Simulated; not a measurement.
# Ag2Hg2Se2S6, a composed functional: a self-consistent calculation at fixed positions

Program: an electronic-structure code (development build), plane waves with its own PAW datasets. The cell is a known structure type with other elements put in, at an estimated volume. It was generated, and needn't be a real material.

## Input

Lengths are in Å, energies in eV and positions fractional. Keys for the starting density, mixing and convergence are left out.

```yaml
crystal:
  lattice:
    - [-7.888307, 0.0, 0.0]
    - [-1.440677, -5.756567, 3.067146]
    - [-1.440677, 5.756567, 3.067146]
  atoms:
    - { symbol: Ag, position: [0.75, 0.9779, 0.0221] }
    - { symbol: Ag, position: [0.25, 0.0221, 0.9779] }
    - { symbol: Hg, position: [0.2109, 0.7083, 0.3415] }
    - { symbol: Hg, position: [0.7109, 0.3415, 0.7083] }
    - { symbol: Se, position: [0.7126, 0.6672, 0.3718] }
    - { symbol: Se, position: [0.2126, 0.3718, 0.6672] }
    - { symbol: S, position: [0.5786, 0.4229, 0.4407] }
    - { symbol: S, position: [0.0786, 0.4407, 0.4229] }
    - { symbol: S, position: [0.0172, 0.1856, 0.7538] }
    - { symbol: S, position: [0.5172, 0.7538, 0.1856] }
    - { symbol: S, position: [0.5631, 0.0225, 0.7669] }
    - { symbol: S, position: [0.0631, 0.7669, 0.0225] }
kpoints:
  mp_grid: { grid: [3, 4, 4], shift: [0.5, 0.0, 0.0] }
magnetization:
  spin_polarized: false
scf:
  occupations: { method: fermi_dirac, width: 0.0129 }
  lower_state_search: "off"
hamiltonian:
  pseudopotentials: { kind: paw }
  xc: { exchange: rpbe, correlation: vwn5 }
basis:
  ecutwfc: 420
```

## Result

- Free energy: -59711.7677 eV per cell, -4975.9806 eV per atom (its zero depends on the PAW datasets)
- Energy extrapolated to zero smearing: -59711.7648 eV per cell
- Valence electrons: 146
- k-points at the start of the run: 17
- Spin: not polarised

Electrons near each atom are the smooth valence density's integral over a sphere (radii in Å: Ag 1.40, Hg 1.40, Se 1.40, S 1.32). The spheres may overlap, only waves up to 11 Å⁻¹ are summed, and the values aren't ionic charges.

| Atom | Electrons |
|---|---|
| Ag 1 | 17.97 |
| Ag 2 | 17.97 |
| Hg 3 | 18.58 |
| Hg 4 | 18.58 |
| Se 5 | 15.01 |
| Se 6 | 15.01 |
| S 7 | 5.35 |
| S 8 | 5.35 |
| S 9 | 5.31 |
| S 10 | 5.31 |
| S 11 | 5.33 |
| S 12 | 5.33 |

Long-wave Fourier components of the smooth valence density, as its integral over the cell times exp(-iG·r), in electrons:

| h k l | d, Å | Re | Im |
|---|---|---|---|
| 0 1 -1 | 5.757 | 1.69 | 0.00 |
| 0 0 1 | 5.414 | 1.24 | 4.68 |
| 0 1 0 | 5.414 | 1.24 | 4.68 |
| 1 1 0 | 5.398 | 3.39 | -1.83 |
| 1 0 1 | 5.398 | -3.39 | 1.83 |
| 1 1 -1 | 4.481 | -4.74 | 3.42 |
| 1 -1 1 | 4.481 | 4.74 | -3.42 |
| 1 0 -1 | 3.697 | 4.99 | -0.21 |
| 1 -1 0 | 3.697 | -4.99 | 0.21 |
| 2 0 1 | 3.682 | -3.40 | 11.7 |
| 2 1 0 | 3.682 | -3.40 | 11.7 |
| 2 0 0 | 3.570 | -59.3 | -35.9 |
| 0 1 -2 | 3.253 | 58.1 | 12.4 |
| 0 2 -1 | 3.253 | 58.1 | -12.4 |

This state isn't known to be the ground state.
